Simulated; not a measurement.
# CaAu2Ge2, PBE: a self-consistent calculation at fixed positions

Program: an electronic-structure code (development build), plane waves with its own PAW datasets. The cell is strained, with displaced atoms. It was generated, and needn't be a real material.

## Input

Lengths are in Å, energies in eV and positions fractional. Keys for the starting density, mixing and convergence are left out.

```yaml
crystal:
  lattice:
    - [-0.043929, 4.467296, 0.030368]
    - [4.470667, -0.043929, -0.040673]
    - [2.260331, 2.17662, -4.960635]
  atoms:
    - { symbol: Ca, position: [0.96293, 0.023045, 0.006535] }
    - { symbol: Au, position: [0.744726, 0.236851, 0.504063] }
    - { symbol: Au, position: [0.280136, 0.776342, 0.487343] }
    - { symbol: Ge, position: [0.368598, 0.334423, 0.263557] }
    - { symbol: Ge, position: [0.638578, 0.62196, 0.76953] }
kpoints:
  mp_grid: { grid: [5, 5, 4], shift: [0.0, 0.0, 0.5] }
magnetization:
  spin_polarized: false
scf:
  occupations: { method: fermi_dirac }
  lower_state_search: "off"
hamiltonian:
  pseudopotentials: { kind: paw }
  xc: pbe
basis:
  ecutwfc: 420
```

## Result

- Free energy: -36707.0305 eV per cell, -7341.4061 eV per atom (its zero depends on the PAW datasets)
- Energy extrapolated to zero smearing: -36707.0005 eV per cell
- Valence electrons: 76
- k-points at the start of the run: 50
- Spin: not polarised

Electrons near each atom are the smooth valence density's integral over a sphere (radii in Å: Ca 1.40, Au 1.40, Ge 1.40). The spheres may overlap, only waves up to 11 Å⁻¹ are summed, and the values aren't ionic charges.

| Atom | Electrons |
|---|---|
| Ca 1 | 8.45 |
| Au 2 | 18.05 |
| Au 3 | 18.08 |
| Ge 4 | 13.38 |
| Ge 5 | 13.11 |

Long-wave Fourier components of the smooth valence density, as its integral over the cell times exp(-iG·r), in electrons:

| h k l | d, Å | Re | Im |
|---|---|---|---|
| 0 0 1 | 4.955 | -23.3 | -1.22 |
| 0 1 1 | 4.103 | -13.1 | -1.86 |
| 1 0 0 | 4.093 | -11.3 | 2.22 |
| 1 0 1 | 4.051 | -8.45 | 3.39 |
| 0 1 0 | 4.046 | -3.30 | -3.04 |
| 1 -1 0 | 3.191 | 0.48 | -0.09 |
| 1 1 1 | 3.129 | 1.35 | 2.71 |
| 1 -1 -1 | 2.711 | 27.1 | 0.67 |
| 0 1 2 | 2.680 | 15.9 | -1.88 |
| 1 0 -1 | 2.673 | 21.4 | 2.08 |
| 1 -1 1 | 2.655 | 24.8 | 1.65 |
| 1 1 2 | 2.650 | 29.3 | -1.69 |
| 1 1 0 | 2.642 | 21.7 | -2.34 |
| 1 0 2 | 2.639 | 15.7 | -1.83 |

This state isn't known to be the ground state.
